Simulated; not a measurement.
# Hf2TaO3, a composed functional: a self-consistent calculation at fixed positions

Program: an electronic-structure code (development build), plane waves with its own PAW datasets. The cell is a known structure type with other elements put in, at an estimated volume. It was generated, and needn't be a real material.

## Input

Lengths are in Å, energies in eV and positions fractional. Keys for the starting density, mixing and convergence are left out.

```yaml
crystal:
  lattice:
    - [2.852295, 4.940318, 0.0]
    - [-2.852295, 4.940318, 0.0]
    - [0.0, 0.0, 3.835937]
  atoms:
    - { symbol: Hf, position: [0.3333, 0.3334, 0.5] }
    - { symbol: Hf, position: [0.6666, 0.6667, 0.5] }
    - { symbol: Ta, position: [0.0, 0.0, 0.0] }
    - { symbol: O, position: [0.5, 0.5, 0.0] }
    - { symbol: O, position: [0.5, 0.0, 0.0] }
    - { symbol: O, position: [0.0, 0.5, 0.0] }
kpoints:
  mp_grid: { grid: [4, 4, 5], shift: [0.0, 0.0, 0.5] }
magnetization:
  spin_polarized: false
scf:
  occupations: { method: fermi_dirac }
  lower_state_search: "off"
hamiltonian:
  pseudopotentials: { kind: paw }
  xc: { exchange: { slater: 0.52, rpbe: 0.48 }, correlation: lyp }
total_charge: 1
basis:
  ecutwfc: 420
```

## Result

- Free energy: -42529.0812 eV per cell, -7088.1802 eV per atom (its zero depends on the PAW datasets)
- Energy extrapolated to zero smearing: -42529.0194 eV per cell
- Valence electrons: 82
- k-points at the start of the run: 21
- Spin: not polarised

Electrons near each atom are the smooth valence density's integral over a sphere (radii in Å: Hf 1.40, Ta 1.40, O 0.95). The spheres may overlap, only waves up to 11 Å⁻¹ are summed, and the values aren't ionic charges.

| Atom | Electrons |
|---|---|
| Hf 1 | 23.41 |
| Hf 2 | 23.41 |
| Ta 3 | 10.32 |
| O 4 | 5.45 |
| O 5 | 5.46 |
| O 6 | 5.46 |

Long-wave Fourier components of the smooth valence density, as its integral over the cell times exp(-iG·r), in electrons:

| h k l | d, Å | Re | Im |
|---|---|---|---|
| 0 1 0 | 4.940 | -17.4 | 0.01 |
| 1 0 0 | 4.940 | -17.4 | -0.01 |
| 1 1 0 | 4.940 | -17.4 | 0.00 |
| 0 0 1 | 3.836 | -16.5 | 0.00 |
| 0 1 1 | 3.030 | 19.1 | -0.01 |
| 0 1 -1 | 3.030 | 19.1 | -0.01 |
| 1 0 1 | 3.030 | 19.1 | 0.01 |
| 1 0 -1 | 3.030 | 19.1 | 0.01 |
| 1 1 1 | 3.030 | 19.1 | 0.00 |
| 1 1 -1 | 3.030 | 19.1 | 0.00 |
| 1 -1 0 | 2.852 | 35.1 | 0.02 |
| 1 2 0 | 2.852 | 35.1 | -0.01 |
| 2 1 0 | 2.852 | 35.1 | 0.01 |
| 0 2 0 | 2.470 | 1.44 | 0.01 |

This state isn't known to be the ground state.
